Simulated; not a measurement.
# Ca2Ti2Si2O10, r2SCAN: a self-consistent calculation at fixed positions

Program: an electronic-structure code (development build), plane waves with its own PAW datasets. The cell matches entry 9001324 of the Crystallography Open Database, at 0.966 times its volume per atom.

## Input

Lengths are in Å, energies in eV and positions fractional. Keys for the starting density, mixing and convergence are left out.

```yaml
crystal:
  lattice:
    - [3.23228382, 4.2965302, 0.0]
    - [3.23228382, -4.2965302, 0.0]
    - [2.80630846, 0.0, -6.36577514]
  atoms:
    - { symbol: Ca, position: [0.1681, 0.8319, 0.25] }
    - { symbol: Ca, position: [0.8319, 0.1681, 0.75] }
    - { symbol: Ti, position: [0.5, 0.5, 0.0] }
    - { symbol: Ti, position: [0.5, 0.5, 0.5] }
    - { symbol: Si, position: [0.183, 0.817, 0.75] }
    - { symbol: Si, position: [0.817, 0.183, 0.25] }
    - { symbol: O, position: [0.5706, 0.4294, 0.75] }
    - { symbol: O, position: [0.4294, 0.5706, 0.25] }
    - { symbol: O, position: [0.252, 0.1188, 0.5893] }
    - { symbol: O, position: [0.8812, 0.748, 0.9107] }
    - { symbol: O, position: [0.748, 0.8812, 0.4107] }
    - { symbol: O, position: [0.1188, 0.252, 0.0893] }
    - { symbol: O, position: [0.392, 0.8128, 0.8823] }
    - { symbol: O, position: [0.1872, 0.608, 0.6177] }
    - { symbol: O, position: [0.608, 0.1872, 0.1177] }
    - { symbol: O, position: [0.8128, 0.392, 0.3823] }
kpoints:
  mp_grid: { grid: [4, 4, 3], shift: [0.5, 0.5, 0.0] }
magnetization:
  spin_polarized: false
scf:
  occupations: { method: fermi_dirac }
  lower_state_search: "off"
hamiltonian:
  pseudopotentials: { kind: paw }
  xc: r2scan
basis:
  ecutwfc: 500
```

## Result

- Free energy: -15643.0639 eV per cell, -977.6915 eV per atom (its zero depends on the PAW datasets)
- Energy extrapolated to zero smearing: -15643.0639 eV per cell
- Valence electrons: 112
- k-points at the start of the run: 16
- Spin: not polarised

Electrons near each atom are the smooth valence density's integral over a sphere (radii in Å: Ca 1.40, Ti 1.40, Si 1.40, O 0.95). The spheres may overlap, only waves up to 11 Å⁻¹ are summed, and the values aren't ionic charges.

| Atom | Electrons |
|---|---|
| Ca 1 | 8.56 |
| Ca 2 | 8.56 |
| Ti 3 | 12.23 |
| Ti 4 | 12.23 |
| Si 5 | 7.51 |
| Si 6 | 7.51 |
| O 7 | 5.86 |
| O 8 | 5.86 |
| O 9 | 5.92 |
| O 10 | 5.92 |
| O 11 | 5.92 |
| O 12 | 5.92 |
| O 13 | 5.92 |
| O 14 | 5.92 |
| O 15 | 5.92 |
| O 16 | 5.92 |

Long-wave Fourier components of the smooth valence density, as its integral over the cell times exp(-iG·r), in electrons:

| h k l | d, Å | Re | Im |
|---|---|---|---|
| 0 1 0 | 4.872 | -15.8 | 0.00 |
| 1 0 0 | 4.872 | -15.8 | 0.00 |
| 0 1 1 | 4.695 | 3.08 | 0.00 |
| 1 0 1 | 4.695 | -3.08 | 0.00 |
| 1 -1 0 | 4.296 | 10.2 | 0.00 |
| 1 -1 1 | 3.561 | 0.38 | 0.00 |
| 1 -1 -1 | 3.561 | -0.38 | 0.00 |
| 0 1 -1 | 3.367 | 1.41 | 0.00 |
| 1 0 -1 | 3.367 | -1.41 | 0.00 |
| 0 1 2 | 3.195 | -27.5 | 0.00 |
| 1 0 2 | 3.195 | -27.5 | 0.00 |
| 0 0 2 | 3.183 | 1.23 | 0.00 |
| 1 1 0 | 2.958 | 28.6 | 0.00 |
| 1 1 2 | 2.803 | -6.94 | 0.00 |

This state isn't known to be the ground state.
